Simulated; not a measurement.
# F6Cs2MnK, a composed functional: a self-consistent calculation at fixed positions

Program: an electronic-structure code (development build), plane waves with its own PAW datasets. The cell is strained, with displaced atoms. It was generated, and needn't be a real material.

## Input

Lengths are in Å, energies in eV and positions fractional. Keys for the starting density, mixing and convergence are left out.

```yaml
crystal:
  lattice:
    - [0.011264, 6.216953, 0.03735]
    - [6.133298, 0.011264, 0.0054]
    - [3.068323, 3.08673, -4.494657]
  atoms:
    - { symbol: F, position: [0.227405, 0.215673, 0.556629] }
    - { symbol: F, position: [0.779002, 0.769568, 0.457257] }
    - { symbol: F, position: [0.209055, 0.203973, 0.991098] }
    - { symbol: F, position: [0.230496, 0.786817, 0.994874] }
    - { symbol: F, position: [0.784404, 0.788365, 0.000461] }
    - { symbol: F, position: [0.784881, 0.194067, 0.009021] }
    - { symbol: Cs, position: [0.264129, 0.751212, 0.498125] }
    - { symbol: Cs, position: [0.738757, 0.241916, 0.504213] }
    - { symbol: Mn, position: [0.003305, 0.994973, 0.017746] }
    - { symbol: K, position: [0.50541, 0.50502, 0.99886] }
kpoints:
  mp_grid: { grid: [4, 4, 4], shift: [0.0, 0.5, 0.5] }
magnetization:
  spin_polarized: false
scf:
  occupations: { method: fermi_dirac }
  lower_state_search: "off"
hamiltonian:
  pseudopotentials: { kind: paw }
  xc: { exchange: { rpw86: 0.14, rpbe: 0.86 }, correlation: lda }
basis:
  ecutwfc: 420
```

## Result

- Free energy: -21928.4632 eV per cell, -2192.8463 eV per atom (its zero depends on the PAW datasets)
- Energy extrapolated to zero smearing: -21928.2787 eV per cell
- Valence electrons: 84
- k-points at the start of the run: 32
- Spin: not polarised

Electrons near each atom are the smooth valence density's integral over a sphere (radii in Å: F 0.96, Cs 1.40, Mn 1.40, K 1.40). The spheres may overlap, only waves up to 11 Å⁻¹ are summed, and the values aren't ionic charges.

| Atom | Electrons |
|---|---|
| F 1 | 6.72 |
| F 2 | 6.74 |
| F 3 | 6.82 |
| F 4 | 6.76 |
| F 5 | 6.75 |
| F 6 | 6.77 |
| Cs 7 | 6.74 |
| Cs 8 | 6.74 |
| Mn 9 | 15.86 |
| K 10 | 7.95 |

Long-wave Fourier components of the smooth valence density, as its integral over the cell times exp(-iG·r), in electrons:

| h k l | d, Å | Re | Im |
|---|---|---|---|
| 1 0 0 | 5.150 | 12.2 | -0.08 |
| 1 0 1 | 5.092 | 14.5 | -1.55 |
| 0 1 0 | 5.078 | 15.4 | 1.09 |
| 0 1 1 | 5.070 | 14.4 | -0.39 |
| 0 0 1 | 4.516 | 21.5 | -0.52 |
| 1 1 1 | 4.374 | 22.8 | -2.64 |
| 1 -1 0 | 4.358 | 22.4 | 0.00 |
| 1 1 0 | 3.157 | 13.0 | -0.73 |
| 1 -1 -1 | 3.147 | 12.5 | 1.32 |
| 1 1 2 | 3.127 | 13.0 | -2.90 |
| 1 -1 1 | 3.125 | 12.9 | 0.70 |
| 2 0 1 | 3.108 | 13.0 | -2.55 |
| 0 2 1 | 3.067 | 14.0 | -1.74 |
| 1 0 -1 | 2.722 | 4.15 | 0.92 |

This state isn't known to be the ground state.
